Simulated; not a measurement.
# Na4Se4C4N4, r2SCAN: a self-consistent calculation at fixed positions

Program: an electronic-structure code (development build), plane waves with its own PAW datasets. The cell is a known structure type with other elements put in, then strained and with its atoms displaced. It was generated, and needn't be a real material.

## Input

Lengths are in Å, energies in eV and positions fractional. Keys for the starting density, mixing and convergence are left out.

```yaml
crystal:
  lattice:
    - [14.374076, -0.278424, 0.495302]
    - [-0.085109, 4.316001, -0.056638]
    - [0.209522, -0.078379, 5.978798]
  atoms:
    - { symbol: Na, position: [0.388497, 0.243337, 0.926554] }
    - { symbol: Na, position: [0.108546, 0.751832, 0.434838] }
    - { symbol: Na, position: [0.890775, 0.25731, 0.567121] }
    - { symbol: Na, position: [0.605644, 0.756452, 0.071771] }
    - { symbol: Se, position: [0.185738, 0.251086, 0.113239] }
    - { symbol: Se, position: [0.31099, 0.747539, 0.611084] }
    - { symbol: Se, position: [0.685916, 0.239511, 0.393688] }
    - { symbol: Se, position: [0.820092, 0.751078, 0.892693] }
    - { symbol: C, position: [0.110806, 0.256904, 0.875954] }
    - { symbol: C, position: [0.389341, 0.742399, 0.367371] }
    - { symbol: C, position: [0.613535, 0.243403, 0.631235] }
    - { symbol: C, position: [0.887528, 0.752097, 0.12773] }
    - { symbol: "N", position: [0.059908, 0.250126, 0.709154] }
    - { symbol: "N", position: [0.437323, 0.762372, 0.203377] }
    - { symbol: "N", position: [0.563459, 0.246651, 0.797101] }
    - { symbol: "N", position: [0.9384, 0.755466, 0.293384] }
kpoints:
  mp_grid: { grid: [2, 4, 3], shift: [0.0, 0.0, 0.0] }
magnetization:
  spin_polarized: false
scf:
  occupations: { method: fermi_dirac }
  lower_state_search: "off"
hamiltonian:
  pseudopotentials: { kind: paw }
  xc: r2scan
basis:
  ecutwfc: 500
```

## Result

- Free energy: -30416.6647 eV per cell, -1901.0415 eV per atom (its zero depends on the PAW datasets)
- Energy extrapolated to zero smearing: -30416.6647 eV per cell
- Valence electrons: 136
- k-points at the start of the run: 14
- Spin: not polarised

Electrons near each atom are the smooth valence density's integral over a sphere (radii in Å: Na 1.40, Se 1.40, C 1.06, N 1.02). The spheres may overlap, only waves up to 11 Å⁻¹ are summed, and the values aren't ionic charges.

| Atom | Electrons |
|---|---|
| Na 1 | 8.16 |
| Na 2 | 8.17 |
| Na 3 | 8.17 |
| Na 4 | 8.16 |
| Se 5 | 15.20 |
| Se 6 | 15.32 |
| Se 7 | 15.46 |
| Se 8 | 15.34 |
| C 9 | 4.27 |
| C 10 | 4.77 |
| C 11 | 4.81 |
| C 12 | 4.39 |
| N 13 | 5.05 |
| N 14 | 5.34 |
| N 15 | 5.29 |
| N 16 | 5.07 |

Long-wave Fourier components of the smooth valence density, as its integral over the cell times exp(-iG·r), in electrons:

| h k l | d, Å | Re | Im |
|---|---|---|---|
| 1 0 0 | 14.340 | 0.89 | -0.42 |
| 2 0 0 | 7.170 | -18.1 | 0.49 |
| 0 0 1 | 5.967 | -0.02 | 0.04 |
| 1 0 1 | 5.648 | -2.46 | 0.00 |
| 1 0 -1 | 5.379 | -2.93 | -0.56 |
| 3 0 0 | 4.780 | -0.45 | 2.48 |
| 2 0 1 | 4.750 | -16.0 | 1.26 |
| 2 0 -1 | 4.439 | 18.3 | 1.17 |
| 0 1 0 | 4.313 | 1.48 | 0.03 |
| 1 -1 0 | 4.173 | -1.72 | 0.61 |
| 1 1 0 | 4.088 | -0.74 | 1.53 |
| 3 0 1 | 3.862 | -30.8 | 1.64 |
| 2 -1 0 | 3.759 | 29.4 | -1.72 |
| 2 1 0 | 3.635 | -28.6 | 0.09 |

This state isn't known to be the ground state.
